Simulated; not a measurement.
# F4Ni2Ga2, PBE: a self-consistent calculation at fixed positions

Program: an electronic-structure code (development build), plane waves with its own PAW datasets. The cell is a known structure type with other elements put in, at an estimated volume. It was generated, and needn't be a real material.

## Input

Lengths are in Å, energies in eV and positions fractional. Keys for the starting density, mixing and convergence are left out.

```yaml
crystal:
  lattice:
    - [2.939151, 0.0, 0.0]
    - [-1.469576, 2.545383, 0.0]
    - [0.0, 0.0, 11.995957]
  atoms:
    - { symbol: F, position: [0.3333, 0.6667, 0.0804] }
    - { symbol: F, position: [0.6666, 0.3333, 0.5804] }
    - { symbol: F, position: [0.3333, 0.6667, 0.4196] }
    - { symbol: F, position: [0.6667, 0.3334, 0.9196] }
    - { symbol: Ni, position: [0.3333, 0.6667, 0.25] }
    - { symbol: Ni, position: [0.6666, 0.3333, 0.75] }
    - { symbol: Ga, position: [0.0, 0.0, 0.0] }
    - { symbol: Ga, position: [0.0, 0.0, 0.5] }
kpoints:
  mp_grid: { grid: [7, 7, 2], shift: [0.0, 0.0, 0.0] }
magnetization:
  spin_polarized: false
scf:
  occupations: { method: cold, width: 0.0784 }
  lower_state_search: "off"
hamiltonian:
  pseudopotentials: { kind: paw }
  xc: pbe
basis:
  ecutwfc: 420
```

## Result

- Free energy: -22469.6518 eV per cell, -2808.7065 eV per atom (its zero depends on the PAW datasets)
- Energy extrapolated to zero smearing: -22469.6498 eV per cell
- Valence electrons: 90
- k-points at the start of the run: 50
- Spin: not polarised

Electrons near each atom are the smooth valence density's integral over a sphere (radii in Å: F 0.96, Ni 1.38, Ga 1.40). The spheres may overlap, only waves up to 11 Å⁻¹ are summed, and the values aren't ionic charges.

| Atom | Electrons |
|---|---|
| F 1 | 6.82 |
| F 2 | 6.82 |
| F 3 | 6.82 |
| F 4 | 6.82 |
| Ni 5 | 17.30 |
| Ni 6 | 17.30 |
| Ga 7 | 13.04 |
| Ga 8 | 13.03 |

Long-wave Fourier components of the smooth valence density, as its integral over the cell times exp(-iG·r), in electrons:

| h k l | d, Å | Re | Im |
|---|---|---|---|
| 0 0 2 | 5.998 | 3.36 | 0.00 |
| 0 0 4 | 2.999 | 36.3 | 0.00 |
| 0 1 0 | 2.545 | -5.70 | 0.00 |
| 1 -1 0 | 2.545 | -5.71 | -0.01 |
| 1 0 0 | 2.545 | -5.71 | -0.01 |
| 0 1 1 | 2.490 | 29.3 | 0.00 |
| 0 1 -1 | 2.490 | -29.3 | 0.00 |
| 1 -1 1 | 2.490 | 29.3 | 0.01 |
| 1 -1 -1 | 2.490 | -29.3 | -0.01 |
| 1 0 1 | 2.490 | -29.3 | -0.01 |
| 1 0 -1 | 2.490 | 29.3 | 0.01 |
| 0 1 2 | 2.343 | 22.5 | 0.00 |
| 0 1 -2 | 2.343 | 22.5 | 0.00 |
| 1 -1 2 | 2.343 | 22.5 | 0.00 |

This state isn't known to be the ground state.
